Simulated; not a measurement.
# Se2LuCs, r2SCAN: a self-consistent calculation at fixed positions

Program: an electronic-structure code (development build), plane waves with its own PAW datasets. The cell is a known structure type with other elements put in, then strained and with its atoms displaced. It was generated, and needn't be a real material.

## Input

Lengths are in Å, energies in eV and positions fractional. Keys for the starting density, mixing and convergence are left out.

```yaml
crystal:
  lattice:
    - [4.178279, 0.012694, -0.000668]
    - [-2.078146, 3.624154, -0.006353]
    - [-0.008603, -2.435049, 8.057567]
  atoms:
    - { symbol: Se, position: [0.169415, 0.438667, 0.69967] }
    - { symbol: Se, position: [0.792328, 0.582566, 0.319358] }
    - { symbol: Lu, position: [0.524664, 0.973539, 0.485886] }
    - { symbol: Cs, position: [0.001953, 0.970412, 0.999598] }
kpoints:
  mp_grid: { grid: [5, 5, 3], shift: [0.0, 0.0, 0.0] }
magnetization:
  spin_polarized: false
scf:
  occupations: { method: fermi_dirac }
  lower_state_search: "off"
hamiltonian:
  pseudopotentials: { kind: paw }
  xc: r2scan
basis:
  ecutwfc: 500
```

## Result

- Free energy: -31393.1627 eV per cell, -7848.2907 eV per atom (its zero depends on the PAW datasets)
- Energy extrapolated to zero smearing: -31393.1627 eV per cell
- Valence electrons: 66
- k-points at the start of the run: 38
- Spin: not polarised

Electrons near each atom are the smooth valence density's integral over a sphere (radii in Å: Se 1.40, Lu 1.40, Cs 1.40). The spheres may overlap, only waves up to 11 Å⁻¹ are summed, and the values aren't ionic charges.

| Atom | Electrons |
|---|---|
| Se 1 | 15.15 |
| Se 2 | 15.26 |
| Lu 3 | 22.82 |
| Cs 4 | 6.73 |

Long-wave Fourier components of the smooth valence density, as its integral over the cell times exp(-iG·r), in electrons:

| h k l | d, Å | Re | Im |
|---|---|---|---|
| 0 0 1 | 8.053 | -26.9 | -1.32 |
| 0 0 2 | 4.027 | 5.34 | 5.71 |
| 0 1 -1 | 3.592 | -16.6 | -0.71 |
| 1 0 0 | 3.590 | -5.30 | 3.97 |
| 1 -1 0 | 3.571 | -12.2 | 5.42 |
| 1 0 -1 | 3.479 | -1.78 | -8.85 |
| 0 1 0 | 3.473 | 0.54 | 5.22 |
| 1 -1 1 | 3.462 | -0.85 | -7.94 |
| 0 1 -2 | 3.117 | 42.2 | 1.53 |
| 1 0 1 | 3.109 | 36.9 | -0.23 |
| 1 -1 -1 | 3.098 | 38.8 | -2.61 |
| 1 0 -2 | 2.906 | -5.68 | 7.32 |
| 0 1 1 | 2.897 | 2.09 | -5.73 |
| 1 -1 2 | 2.895 | -0.42 | 2.84 |

This state isn't known to be the ground state.
